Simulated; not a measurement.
# Si2Pr2Cu2, a composed functional: a self-consistent calculation at fixed positions

Program: an electronic-structure code (development build), plane waves with its own PAW datasets. The cell is a known structure type with other elements put in, then strained and with its atoms displaced. It was generated, and needn't be a real material.

## Input

Lengths are in Å, energies in eV and positions fractional. Keys for the starting density, mixing and convergence are left out.

```yaml
crystal:
  lattice:
    - [4.353842, -0.119969, 0.137971]
    - [-2.280818, 3.790737, -0.218273]
    - [0.239363, -0.299063, 7.558086]
  atoms:
    - { symbol: Si, position: [0.307352, 0.663144, 0.741198] }
    - { symbol: Si, position: [0.700015, 0.320083, 0.256555] }
    - { symbol: Pr, position: [0.000329, 0.00204, 0.986145] }
    - { symbol: Pr, position: [0.009502, 0.024405, 0.523078] }
    - { symbol: Cu, position: [0.353939, 0.67111, 0.230977] }
    - { symbol: Cu, position: [0.679663, 0.360093, 0.764271] }
kpoints:
  mp_grid: { grid: [5, 5, 3], shift: [0.0, 0.0, 0.0] }
magnetization:
  spin_polarized: false
scf:
  occupations: { method: fermi_dirac, width: 0.0156 }
  lower_state_search: "off"
hamiltonian:
  pseudopotentials: { kind: paw }
  xc: { exchange: { rpbe: 0.67, b88: 0.33 }, correlation: pbesol }
basis:
  ecutwfc: 420
```

## Result

- Free energy: -28479.0055 eV per cell, -4746.5009 eV per atom (its zero depends on the PAW datasets)
- Energy extrapolated to zero smearing: -28478.9931 eV per cell
- Valence electrons: 72
- k-points at the start of the run: 38
- Spin: not polarised

Electrons near each atom are the smooth valence density's integral over a sphere (radii in Å: Si 1.40, Pr 1.40, Cu 1.40). The spheres may overlap, only waves up to 11 Å⁻¹ are summed, and the values aren't ionic charges.

| Atom | Electrons |
|---|---|
| Si 1 | 3.49 |
| Si 2 | 3.31 |
| Pr 3 | 10.44 |
| Pr 4 | 10.43 |
| Cu 5 | 18.60 |
| Cu 6 | 18.72 |

Long-wave Fourier components of the smooth valence density, as the integral over the cell of the density times exp(-iG·r), in electrons:

| h k l | d, Å | Re | Im |
|---|---|---|---|
| 0 0 1 | 7.530 | 3.54 | 2.63 |
| 1 -1 0 | 3.837 | -1.01 | 1.12 |
| 0 0 2 | 3.765 | -20.4 | -1.85 |
| 0 1 0 | 3.718 | -4.99 | 0.44 |
| 1 0 0 | 3.668 | -3.22 | 1.29 |
| 1 -1 1 | 3.555 | 24.5 | 1.40 |
| 0 1 -1 | 3.441 | -24.2 | 2.61 |
| 1 0 1 | 3.315 | -24.4 | 4.31 |
| 1 -1 -1 | 3.298 | -26.4 | -1.55 |
| 1 0 -1 | 3.281 | 21.3 | -3.93 |
| 0 1 1 | 3.236 | 21.0 | 0.22 |
| 1 -1 2 | 2.821 | 28.2 | 0.21 |
| 0 1 -2 | 2.753 | 20.6 | -1.59 |
| 1 0 2 | 2.644 | 18.1 | -1.45 |

This state isn't known to be the ground state. Spin polarisation was switched off, and a magnetic state may lie much lower.
